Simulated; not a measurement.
# Se2W, PBE: a self-consistent calculation at fixed positions

Program: an electronic-structure code (development build), plane waves with its own PAW datasets. The cell is a known structure type with other elements put in, then strained and with its atoms displaced. It was generated, and needn't be a real material.

## Input

Lengths are in Å, energies in eV and positions fractional. Keys for the starting density, mixing and convergence are left out.

```yaml
crystal:
  lattice:
    - [3.334523, 0.009784, -0.028544]
    - [-1.658789, 2.850306, 0.011135]
    - [-1.720486, 0.939728, 6.541859]
  atoms:
    - { symbol: Se, position: [0.677529, 0.29303, 0.260361] }
    - { symbol: W, position: [0.378903, 0.712301, 0.042526] }
    - { symbol: Se, position: [0.53936, 0.437997, 0.713809] }
kpoints:
  mp_grid: { grid: [6, 6, 3], shift: [0.0, 0.0, 0.0] }
magnetization:
  spin_polarized: false
scf:
  occupations: { method: fermi_dirac }
  lower_state_search: "off"
hamiltonian:
  pseudopotentials: { kind: paw }
  xc: pbe
basis:
  ecutwfc: 420
```

## Result

- Free energy: -21322.1077 eV per cell, -7107.3692 eV per atom (its zero depends on the PAW datasets)
- Energy extrapolated to zero smearing: -21322.0956 eV per cell
- Valence electrons: 46
- k-points at the start of the run: 56
- Spin: not polarised

Electrons near each atom are the smooth valence density's integral over a sphere (radii in Å: Se 1.40, W 1.40). The spheres may overlap, only waves up to 11 Å⁻¹ are summed, and the values aren't ionic charges.

| Atom | Electrons |
|---|---|
| Se 1 | 15.64 |
| W 2 | 12.64 |
| Se 3 | 14.81 |

Long-wave Fourier components of the smooth valence density, as its integral over the cell times exp(-iG·r), in electrons:

| h k l | d, Å | Re | Im |
|---|---|---|---|
| 0 0 1 | 6.528 | 7.34 | -3.48 |
| 0 0 2 | 3.264 | -14.8 | -7.66 |
| 1 0 0 | 2.849 | -19.8 | 7.31 |
| 1 -1 -1 | 2.847 | -5.36 | -9.37 |
| 0 1 0 | 2.826 | -14.0 | -7.43 |
| 1 0 -1 | 2.781 | -7.73 | -1.74 |
| 1 -1 0 | 2.746 | -2.70 | -7.13 |
| 0 1 1 | 2.740 | -3.53 | 1.61 |
| 1 -1 -2 | 2.492 | -3.11 | 18.4 |
| 1 0 1 | 2.470 | 3.54 | -8.39 |
| 0 1 -1 | 2.469 | 4.99 | 12.2 |
| 1 0 -2 | 2.342 | 10.5 | -18.4 |
| 0 1 2 | 2.305 | 10.9 | 19.6 |
| 1 -1 1 | 2.301 | -3.09 | 19.9 |

This state isn't known to be the ground state.
